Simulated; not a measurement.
# Cl8SbI3, PBE with spin-orbit coupling: a self-consistent calculation at fixed positions

Program: an electronic-structure code (development build), plane waves with its own PAW datasets. The cell is strained, with displaced atoms. It was generated, and needn't be a real material.

## Input

Lengths are in Å, energies in eV and positions fractional. Keys for the starting density, mixing and convergence are left out.

```yaml
crystal:
  lattice:
    - [6.969717, -0.316881, 0.085636]
    - [0.709413, 7.153302, -0.157861]
    - [1.045739, -0.148749, 7.628818]
  atoms:
    - { symbol: Cl, position: [0.503825, 0.248073, 0.912109] }
    - { symbol: Cl, position: [0.488506, 0.76492, 0.070369] }
    - { symbol: Cl, position: [0.854328, 0.250083, 0.494926] }
    - { symbol: Cl, position: [0.144496, 0.773658, 0.509505] }
    - { symbol: Cl, position: [0.712574, 0.698109, 0.435625] }
    - { symbol: Cl, position: [0.276189, 0.309756, 0.544964] }
    - { symbol: Sb, position: [0.012862, 0.471232, 0.504966] }
    - { symbol: I, position: [0.009179, 0.035038, 0.999793] }
    - { symbol: I, position: [0.650977, 0.24631, 0.166837] }
    - { symbol: I, position: [0.331118, 0.766485, 0.793273] }
    - { symbol: Cl, position: [0.09399, 0.438214, 0.199998] }
    - { symbol: Cl, position: [0.854098, 0.523919, 0.775539] }
kpoints:
  mp_grid: { grid: [3, 3, 3], shift: [0.5, 0.0, 0.5] }
magnetization:
  noncollinear: true
  spin_orbit: true
scf:
  occupations: { method: fermi_dirac }
hamiltonian:
  pseudopotentials: { kind: paw_fr }
  xc: pbe
basis:
  ecutwfc: 420
```

## Result

- Free energy: -37672.3241 eV per cell, -3139.3603 eV per atom (its zero depends on the PAW datasets)
- Energy extrapolated to zero smearing: -37672.3220 eV per cell
- Valence electrons: 122
- k-points at the start of the run: 14
- Spin: spinor wavefunctions, with every site's spin moment under 0.01 μB

Electrons near each atom are the smooth valence density's integral over a sphere (radii in Å: Cl 1.28, Sb 1.40, I 1.40). The spheres may overlap, only waves up to 11 Å⁻¹ are summed, and the values aren't ionic charges.

| Atom | Electrons |
|---|---|
| Cl 1 | 6.15 |
| Cl 2 | 6.09 |
| Cl 3 | 6.56 |
| Cl 4 | 6.20 |
| Cl 5 | 6.15 |
| Cl 6 | 6.33 |
| Sb 7 | 13.91 |
| I 8 | 14.95 |
| I 9 | 14.95 |
| I 10 | 14.88 |
| Cl 11 | 6.25 |
| Cl 12 | 6.32 |

Long-wave Fourier components of the smooth valence density, as its integral over the cell times exp(-iG·r), in electrons:

| h k l | d, Å | Re | Im |
|---|---|---|---|
| 0 0 1 | 7.611 | 3.53 | 2.12 |
| 0 1 0 | 7.175 | -10.8 | -6.89 |
| 1 0 0 | 6.888 | 13.7 | -1.60 |
| 1 0 1 | 5.538 | 1.48 | 1.86 |
| 0 1 -1 | 5.317 | 46.7 | -4.49 |
| 0 1 1 | 5.130 | 7.17 | -3.92 |
| 1 1 0 | 5.119 | 13.7 | -8.25 |
| 1 -1 0 | 4.832 | -25.0 | 2.77 |
| 1 0 -1 | 4.763 | -32.7 | 2.37 |
| 1 1 1 | 4.428 | 40.6 | 2.39 |
| 1 -1 1 | 4.342 | 12.4 | -4.93 |
| 1 1 -1 | 4.088 | 17.0 | -3.01 |
| 1 -1 -1 | 3.859 | 8.95 | 0.42 |
| 0 0 2 | 3.805 | 18.8 | -4.86 |

This state isn't known to be the ground state.
